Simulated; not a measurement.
# Ba4Ir4O12, a composed functional: a self-consistent calculation at fixed positions

Program: an electronic-structure code (development build), plane waves with its own PAW datasets. The cell is disordered. It was generated, and needn't be a real material.

## Input

Lengths are in Å, energies in eV and positions fractional. Keys for the starting density, mixing and convergence are left out.

```yaml
crystal:
  lattice:
    - [6.800686, 0.439706, 0.145263]
    - [0.82895, 7.038006, 0.490785]
    - [-0.10771, -0.752078, 6.007179]
  atoms:
    - { symbol: Ba, position: [0.794396, 0.393882, 0.449641] }
    - { symbol: Ba, position: [0.625761, 0.786727, 0.081746] }
    - { symbol: Ba, position: [0.547694, 0.273745, 0.990989] }
    - { symbol: Ba, position: [0.102534, 0.712696, 0.586653] }
    - { symbol: Ir, position: [0.510688, 0.771355, 0.554884] }
    - { symbol: Ir, position: [0.448172, 0.178068, 0.444203] }
    - { symbol: Ir, position: [0.7404, 0.995589, 0.643671] }
    - { symbol: Ir, position: [0.189967, 0.179765, 0.748894] }
    - { symbol: O, position: [0.873936, 0.938504, 0.324973] }
    - { symbol: O, position: [0.181988, 0.444019, 0.014875] }
    - { symbol: O, position: [0.571383, 0.551978, 0.76739] }
    - { symbol: O, position: [0.98559, 0.598774, 0.131009] }
    - { symbol: O, position: [0.886707, 0.199773, 0.792442] }
    - { symbol: O, position: [0.349182, 0.603758, 0.897139] }
    - { symbol: O, position: [0.034026, 0.088743, 0.301155] }
    - { symbol: O, position: [0.172099, 0.357049, 0.466636] }
    - { symbol: O, position: [0.255296, 0.625942, 0.164996] }
    - { symbol: O, position: [0.046542, 0.202813, 0.066946] }
    - { symbol: O, position: [0.278632, 0.072469, 0.06551] }
    - { symbol: O, position: [0.393175, 0.502039, 0.361439] }
kpoints:
  mp_grid: { grid: [3, 3, 3], shift: [0.5, 0.5, 0.0] }
magnetization:
  spin_polarized: false
scf:
  occupations: { method: fermi_dirac, width: 0.0318 }
  lower_state_search: "off"
hamiltonian:
  pseudopotentials: { kind: paw }
  xc: { exchange: r2scan, correlation: pbe }
basis:
  ecutwfc: 500
```

## Result

- Free energy: -78431.8066 eV per cell, -3921.5903 eV per atom (its zero depends on the PAW datasets)
- Energy extrapolated to zero smearing: -78431.7882 eV per cell
- Valence electrons: 180
- k-points at the start of the run: 14
- Spin: not polarised

Electrons near each atom are the smooth valence density's integral over a sphere (radii in Å: Ba 1.40, Ir 1.40, O 0.95). The spheres may overlap, only waves up to 11 Å⁻¹ are summed, and the values aren't ionic charges.

| Atom | Electrons |
|---|---|
| Ba 1 | 7.55 |
| Ba 2 | 7.49 |
| Ba 3 | 7.59 |
| Ba 4 | 7.50 |
| Ir 5 | 16.04 |
| Ir 6 | 16.02 |
| Ir 7 | 16.20 |
| Ir 8 | 15.96 |
| O 9 | 5.55 |
| O 10 | 5.44 |
| O 11 | 5.68 |
| O 12 | 5.47 |
| O 13 | 5.68 |
| O 14 | 5.57 |
| O 15 | 5.45 |
| O 16 | 5.65 |
| O 17 | 5.46 |
| O 18 | 5.46 |
| O 19 | 5.53 |
| O 20 | 5.53 |

Long-wave Fourier components of the smooth valence density, as its integral over the cell times exp(-iG·r), in electrons:

| h k l | d, Å | Re | Im |
|---|---|---|---|
| 0 1 0 | 6.974 | 8.65 | -17.1 |
| 1 0 0 | 6.703 | -13.6 | -13.7 |
| 0 0 1 | 6.045 | -21.2 | 9.30 |
| 1 1 0 | 5.342 | -10.4 | 3.44 |
| 0 1 -1 | 4.702 | -18.1 | -12.0 |
| 1 0 1 | 4.502 | 8.39 | -18.2 |
| 1 0 -1 | 4.476 | 19.9 | -5.70 |
| 1 -1 0 | 4.446 | 18.1 | 30.3 |
| 0 1 1 | 4.445 | -9.56 | 6.43 |
| 1 1 -1 | 4.082 | -6.42 | -7.56 |
| 1 1 1 | 3.928 | 15.2 | -5.86 |
| 1 -1 1 | 3.652 | -11.1 | 2.37 |
| 1 -1 -1 | 3.515 | 14.0 | -7.33 |
| 0 2 0 | 3.487 | -10.4 | -27.2 |

This state isn't known to be the ground state.
